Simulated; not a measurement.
# Zn8Cl4N4, PBE: a self-consistent calculation at fixed positions

Program: an electronic-structure code (development build), plane waves with its own PAW datasets. The cell is strained, with displaced atoms. It was generated, and needn't be a real material.

## Input

Lengths are in Å, energies in eV and positions fractional. Keys for the starting density, mixing and convergence are left out.

```yaml
crystal:
  lattice:
    - [6.219149, -0.051386, 0.044574]
    - [-0.061911, 7.317206, -0.007131]
    - [0.043143, -0.005728, 6.034094]
  atoms:
    - { symbol: Zn, position: [0.383579, 0.327704, 0.674383] }
    - { symbol: Zn, position: [0.642885, 0.684578, 0.175321] }
    - { symbol: Zn, position: [0.124343, 0.820044, 0.190368] }
    - { symbol: Zn, position: [0.878761, 0.168049, 0.679686] }
    - { symbol: Zn, position: [0.037256, 0.446621, 0.33486] }
    - { symbol: Zn, position: [0.977582, 0.552673, 0.820542] }
    - { symbol: Zn, position: [0.480144, 0.938003, 0.832628] }
    - { symbol: Zn, position: [0.52519, 0.047062, 0.331036] }
    - { symbol: Cl, position: [0.583653, 0.619657, 0.635262] }
    - { symbol: Cl, position: [0.418777, 0.368477, 0.126305] }
    - { symbol: Cl, position: [0.917069, 0.129265, 0.127661] }
    - { symbol: Cl, position: [0.076618, 0.877377, 0.636407] }
    - { symbol: "N", position: [0.09283, 0.377517, 0.625866] }
    - { symbol: "N", position: [0.918643, 0.635461, 0.12774] }
    - { symbol: "N", position: [0.426982, 0.884993, 0.10885] }
    - { symbol: "N", position: [0.565118, 0.125566, 0.628306] }
kpoints:
  mp_grid: { grid: [3, 3, 3], shift: [0.0, 0.0, 0.0] }
magnetization:
  spin_polarized: false
scf:
  occupations: { method: fermi_dirac }
  lower_state_search: "off"
hamiltonian:
  pseudopotentials: { kind: paw }
  xc: pbe
basis:
  ecutwfc: 420
```

## Result

- Free energy: -32412.9365 eV per cell, -2025.8085 eV per atom (its zero depends on the PAW datasets)
- Energy extrapolated to zero smearing: -32412.9365 eV per cell
- Valence electrons: 144
- k-points at the start of the run: 14
- Spin: not polarised

Electrons near each atom are the smooth valence density's integral over a sphere (radii in Å: Zn 1.40, Cl 1.28, N 1.02). The spheres may overlap, only waves up to 11 Å⁻¹ are summed, and the values aren't ionic charges.

| Atom | Electrons |
|---|---|
| Zn 1 | 11.71 |
| Zn 2 | 11.67 |
| Zn 3 | 11.53 |
| Zn 4 | 11.34 |
| Zn 5 | 11.52 |
| Zn 6 | 11.56 |
| Zn 7 | 11.97 |
| Zn 8 | 11.66 |
| Cl 9 | 6.21 |
| Cl 10 | 6.18 |
| Cl 11 | 6.19 |
| Cl 12 | 6.21 |
| N 13 | 4.96 |
| N 14 | 4.98 |
| N 15 | 5.00 |
| N 16 | 4.94 |

Long-wave Fourier components of the smooth valence density, as its integral over the cell times exp(-iG·r), in electrons:

| h k l | d, Å | Re | Im |
|---|---|---|---|
| 0 1 0 | 7.316 | 0.81 | 1.16 |
| 1 0 0 | 6.218 | 0.09 | 0.23 |
| 0 0 1 | 6.034 | -0.60 | 0.89 |
| 1 -1 0 | 4.778 | -20.9 | 0.69 |
| 1 1 0 | 4.699 | -24.6 | 2.53 |
| 0 1 -1 | 4.659 | -17.2 | 21.3 |
| 0 1 1 | 4.651 | 19.6 | 19.4 |
| 1 0 1 | 4.361 | -0.97 | 0.76 |
| 1 0 -1 | 4.300 | -0.98 | 2.74 |
| 1 -1 1 | 3.768 | -5.77 | -6.10 |
| 1 1 1 | 3.725 | -4.58 | -6.40 |
| 1 -1 -1 | 3.724 | 5.57 | -6.88 |
| 1 1 -1 | 3.690 | 3.26 | -10.3 |
| 0 2 0 | 3.658 | 6.52 | 1.48 |

This state isn't known to be the ground state.
